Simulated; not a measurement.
# FeO3Bi, PBE: a self-consistent calculation at fixed positions

Program: an electronic-structure code (development build), plane waves with its own PAW datasets. The cell matches entry 1531017 of the Crystallography Open Database, at 1.037 times its volume per atom.

## Input

Lengths are in Å, energies in eV and positions fractional. Keys for the starting density, mixing and convergence are left out.

```yaml
crystal:
  lattice:
    - [4.000041, 0.0, 0.0]
    - [0.027925, 3.99994, 0.0]
    - [0.027925, 0.027733, 3.999849]
  atoms:
    - { symbol: Fe, position: [0.5, 0.5, 0.5] }
    - { symbol: O, position: [0.0, 0.5, 0.5] }
    - { symbol: O, position: [0.5, 0.0, 0.5] }
    - { symbol: O, position: [0.5, 0.5, 0.0] }
    - { symbol: Bi, position: [0.0, 0.0, 0.0] }
kpoints:
  mp_grid: { grid: [5, 5, 5], shift: [0.5, 0.5, 0.5] }
magnetization:
  spin_polarized: false
scf:
  occupations: { method: fermi_dirac }
  lower_state_search: "off"
hamiltonian:
  pseudopotentials: { kind: paw }
  xc: pbe
basis:
  ecutwfc: 420
```

## Result

- Free energy: -18576.0380 eV per cell, -3715.2076 eV per atom (its zero depends on the PAW datasets)
- Energy extrapolated to zero smearing: -18575.9380 eV per cell
- Valence electrons: 49
- k-points at the start of the run: 19
- Spin: not polarised

Electrons near each atom are the smooth valence density's integral over a sphere (radii in Å: Fe 1.40, O 0.95, Bi 1.40). The spheres may overlap, only waves up to 11 Å⁻¹ are summed, and the values aren't ionic charges.

| Atom | Electrons |
|---|---|
| Fe 1 | 16.14 |
| O 2 | 5.56 |
| O 3 | 5.56 |
| O 4 | 5.56 |
| Bi 5 | 12.31 |

Long-wave Fourier components of the smooth valence density, as its integral over the cell times exp(-iG·r), in electrons:

| h k l | d, Å | Re | Im |
|---|---|---|---|
| 0 0 1 | 4.000 | -8.10 | 0.00 |
| 0 1 0 | 4.000 | -8.10 | 0.00 |
| 1 0 0 | 4.000 | -8.10 | 0.00 |
| 1 1 0 | 2.838 | 14.0 | 0.00 |
| 0 1 1 | 2.838 | 14.0 | 0.00 |
| 1 0 1 | 2.838 | 14.0 | 0.00 |
| 0 1 -1 | 2.819 | 13.9 | 0.00 |
| 1 0 -1 | 2.819 | 13.9 | 0.00 |
| 1 -1 0 | 2.819 | 13.9 | 0.00 |
| 1 1 1 | 2.325 | 6.90 | 0.00 |
| 1 1 -1 | 2.304 | 6.78 | 0.00 |
| 1 -1 1 | 2.304 | 6.78 | 0.00 |
| 1 -1 -1 | 2.304 | 6.78 | 0.00 |
| 0 0 2 | 2.000 | 21.7 | 0.00 |

This state isn't known to be the ground state.
